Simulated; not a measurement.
# Sb2Cd2Br2S4, r2SCAN: a self-consistent calculation at fixed positions

Program: an electronic-structure code (development build), plane waves with its own PAW datasets. The cell is a known structure type with other elements put in, at an estimated volume, with no exact symmetry. It was generated, and needn't be a real material.

## Input

Lengths are in Å, energies in eV and positions fractional. Keys for the starting density, mixing and convergence are left out.

```yaml
crystal:
  lattice:
    - [0.00227955, 3.97842336, 0.01651017]
    - [6.53216332, -1.98545987, -0.01220155]
    - [0.19490192, -0.04046059, -9.74900117]
  atoms:
    - { symbol: Sb, position: [0.282302, 0.582964, 0.306226] }
    - { symbol: Sb, position: [0.69723, 0.426072, 0.68813] }
    - { symbol: Cd, position: [0.979789, 0.998674, 0.999634] }
    - { symbol: Cd, position: [0.010923, 0.000387, 0.501932] }
    - { symbol: Br, position: [0.368866, 0.725275, 0.922512] }
    - { symbol: Br, position: [0.619314, 0.274966, 0.072408] }
    - { symbol: S, position: [0.361939, 0.705369, 0.551619] }
    - { symbol: S, position: [0.657364, 0.293221, 0.446598] }
    - { symbol: S, position: [0.90724, 0.825165, 0.256615] }
    - { symbol: S, position: [0.080817, 0.178859, 0.738817] }
kpoints:
  mp_grid: { grid: [5, 3, 2], shift: [0.0, 0.5, 0.5] }
magnetization:
  spin_polarized: false
scf:
  occupations: { method: fermi_dirac }
  lower_state_search: "off"
hamiltonian:
  pseudopotentials: { kind: paw }
  xc: r2scan
basis:
  ecutwfc: 500
```

## Result

- Free energy: -38749.8802 eV per cell, -3874.9880 eV per atom (its zero depends on the PAW datasets)
- Energy extrapolated to zero smearing: -38749.8801 eV per cell
- Valence electrons: 108
- k-points at the start of the run: 15
- Spin: not polarised

Electrons near each atom are the smooth valence density's integral over a sphere (radii in Å: Sb 1.40, Cd 1.40, Br 1.40, S 1.32). The spheres may overlap, only waves up to 11 Å⁻¹ are summed, and the values aren't ionic charges.

| Atom | Electrons |
|---|---|
| Sb 1 | 12.88 |
| Sb 2 | 12.88 |
| Cd 3 | 18.54 |
| Cd 4 | 18.58 |
| Br 5 | 6.09 |
| Br 6 | 6.09 |
| S 7 | 5.29 |
| S 8 | 5.29 |
| S 9 | 5.34 |
| S 10 | 5.33 |

Long-wave Fourier components of the smooth valence density, as the integral over the cell of the density times exp(-iG·r), in electrons:

| h k l | d, Å | Re | Im |
|---|---|---|---|
| 0 0 1 | 9.749 | -9.75 | 0.22 |
| 0 1 0 | 6.532 | 13.2 | 0.66 |
| 0 1 1 | 5.479 | 19.8 | 0.17 |
| 0 1 -1 | 5.375 | -2.83 | 0.24 |
| 0 0 2 | 4.874 | 20.6 | -0.92 |
| 0 1 2 | 3.946 | 29.3 | -0.42 |
| 0 1 -2 | 3.869 | 48.5 | -0.94 |
| 1 0 0 | 3.807 | 21.1 | 0.82 |
| 1 -1 0 | 3.804 | 22.8 | 0.77 |
| 1 -1 -1 | 3.561 | -8.86 | 1.00 |
| 1 0 -1 | 3.549 | 10.7 | 3.20 |
| 1 0 1 | 3.544 | -9.64 | 1.54 |
| 1 -1 1 | 3.527 | 10.9 | 4.33 |
| 0 2 0 | 3.266 | 23.5 | -0.36 |

This state isn't known to be the ground state.
